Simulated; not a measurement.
# Zn6Ge3In2, RPBE: a self-consistent calculation at fixed positions

Program: an electronic-structure code (development build), plane waves with its own PAW datasets. The cell is a known structure type with other elements put in, then strained and with its atoms displaced. It was generated, and needn't be a real material.

## Input

Lengths are in Å, energies in eV and positions fractional. Keys for the starting density, mixing and convergence are left out.

```yaml
crystal:
  lattice:
    - [7.407177, -0.095369, 0.078991]
    - [-3.786181, 6.525745, 0.029749]
    - [0.042521, 0.04304, 4.104443]
  atoms:
    - { symbol: Zn, position: [0.1778, 0.998413, 0.007559] }
    - { symbol: Zn, position: [0.809882, 0.807725, 0.011407] }
    - { symbol: Zn, position: [0.990027, 0.183036, 0.994793] }
    - { symbol: Ge, position: [0.371724, 0.988449, 0.50755] }
    - { symbol: Ge, position: [0.630832, 0.623136, 0.493955] }
    - { symbol: Ge, position: [0.006559, 0.377087, 0.493188] }
    - { symbol: In, position: [0.336597, 0.671428, 0.999292] }
    - { symbol: In, position: [0.670802, 0.327198, 0.008958] }
    - { symbol: Zn, position: [0.697831, 0.998835, 0.494439] }
    - { symbol: Zn, position: [0.289342, 0.286061, 0.498023] }
    - { symbol: Zn, position: [0.992089, 0.694873, 0.504399] }
kpoints:
  mp_grid: { grid: [3, 3, 5], shift: [0.5, 0.0, 0.0] }
magnetization:
  spin_polarized: false
scf:
  occupations: { method: fermi_dirac }
  lower_state_search: "off"
hamiltonian:
  pseudopotentials: { kind: paw }
  xc: rpbe
basis:
  ecutwfc: 420
```

## Result

- Free energy: -44059.0535 eV per cell, -4005.3685 eV per atom (its zero depends on the PAW datasets)
- Energy extrapolated to zero smearing: -44058.9794 eV per cell
- Valence electrons: 140
- k-points at the start of the run: 23
- Spin: not polarised

Electrons near each atom are the smooth valence density's integral over a sphere (radii in Å: Zn 1.40, Ge 1.40, In 1.40). The spheres may overlap, only waves up to 11 Å⁻¹ are summed, and the values aren't ionic charges.

| Atom | Electrons |
|---|---|
| Zn 1 | 11.49 |
| Zn 2 | 11.54 |
| Zn 3 | 11.52 |
| Ge 4 | 13.10 |
| Ge 5 | 13.12 |
| Ge 6 | 13.11 |
| In 7 | 11.41 |
| In 8 | 11.42 |
| Zn 9 | 11.36 |
| Zn 10 | 11.32 |
| Zn 11 | 11.39 |

Long-wave Fourier components of the smooth valence density, as its integral over the cell times exp(-iG·r), in electrons:

| h k l | d, Å | Re | Im |
|---|---|---|---|
| 1 -1 0 | 6.501 | 6.31 | 0.36 |
| 0 1 0 | 6.475 | 7.94 | 0.95 |
| 1 0 0 | 6.357 | 8.47 | 1.20 |
| 0 0 1 | 4.103 | -14.9 | -1.89 |
| 1 -2 0 | 3.772 | -10.9 | -12.3 |
| 2 -1 0 | 3.702 | -7.71 | 12.8 |
| 1 1 0 | 3.688 | -10.8 | -15.2 |
| 0 1 1 | 3.500 | 8.71 | 0.10 |
| 1 0 1 | 3.494 | 9.43 | 1.03 |
| 1 -1 1 | 3.482 | 8.18 | -0.42 |
| 1 -1 -1 | 3.457 | 8.02 | 1.64 |
| 0 1 -1 | 3.433 | 8.61 | -0.66 |
| 1 0 -1 | 3.403 | 6.46 | 1.15 |
| 2 -2 0 | 3.250 | -5.32 | -2.63 |

This state isn't known to be the ground state.
